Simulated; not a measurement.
# Np2Se2O2, a composed functional: a self-consistent calculation at fixed positions

Program: an electronic-structure code (development build), plane waves with its own PAW datasets. The cell matches entry 1563680 of the Crystallography Open Database, at 1.048 times its volume per atom.

## Input

Lengths are in Å, energies in eV and positions fractional. Keys for the starting density, mixing and convergence are left out.

```yaml
crystal:
  lattice:
    - [3.93364142, 0.0, 0.0]
    - [0.0, 3.93364142, 0.0]
    - [0.0, 0.0, 7.03321881]
  atoms:
    - { symbol: Np, position: [0.25, 0.25, 0.18833] }
    - { symbol: Np, position: [0.75, 0.75, 0.81167] }
    - { symbol: Se, position: [0.25, 0.25, 0.63272] }
    - { symbol: Se, position: [0.75, 0.75, 0.36728] }
    - { symbol: O, position: [0.75, 0.25, 0.0] }
    - { symbol: O, position: [0.25, 0.75, 0.0] }
kpoints:
  mp_grid: { grid: [5, 5, 3], shift: [0.5, 0.5, 0.0] }
magnetization:
  spin_polarized: false
scf:
  occupations: { method: fermi_dirac, width: 0.0312 }
  lower_state_search: "off"
hamiltonian:
  pseudopotentials: { kind: paw }
  xc:
    exchange: { pbe: { weight: 1.0, kappa: 1.023, mu: 0.2059 } }
    correlation: pbe
basis:
  ecutwfc: 420
```

## Result

- Free energy: -41155.5539 eV per cell, -6859.2590 eV per atom (its zero depends on the PAW datasets)
- Energy extrapolated to zero smearing: -41155.4944 eV per cell
- Valence electrons: 74
- k-points at the start of the run: 12
- Spin: not polarised

Electrons near each atom are the smooth valence density's integral over a sphere (radii in Å: Np 1.40, Se 1.40, O 0.95). The spheres may overlap, only waves up to 11 Å⁻¹ are summed, and the values aren't ionic charges.

| Atom | Electrons |
|---|---|
| Np 1 | 12.00 |
| Np 2 | 12.00 |
| Se 3 | 15.03 |
| Se 4 | 15.03 |
| O 5 | 5.68 |
| O 6 | 5.68 |

Long-wave Fourier components of the smooth valence density, as the integral over the cell of the density times exp(-iG·r), in electrons:

| h k l | d, Å | Re | Im |
|---|---|---|---|
| 0 0 1 | 7.033 | 0.96 | 0.00 |
| 0 0 2 | 3.517 | -4.02 | 0.00 |
| 0 1 1 | 3.433 | 3.26 | 0.00 |
| 0 1 -1 | 3.433 | -3.26 | 0.00 |
| 1 0 1 | 3.433 | 3.26 | 0.00 |
| 1 0 -1 | 3.433 | -3.26 | 0.00 |
| 1 1 0 | 2.781 | -23.7 | 0.00 |
| 1 -1 0 | 2.781 | 23.7 | 0.00 |
| 0 1 2 | 2.622 | -27.1 | 0.00 |
| 0 1 -2 | 2.622 | 27.1 | 0.00 |
| 1 0 2 | 2.622 | -27.1 | 0.00 |
| 1 0 -2 | 2.622 | 27.1 | 0.00 |
| 1 1 1 | 2.587 | 17.3 | 0.00 |
| 1 1 -1 | 2.587 | 17.3 | 0.00 |

This state isn't known to be the ground state.
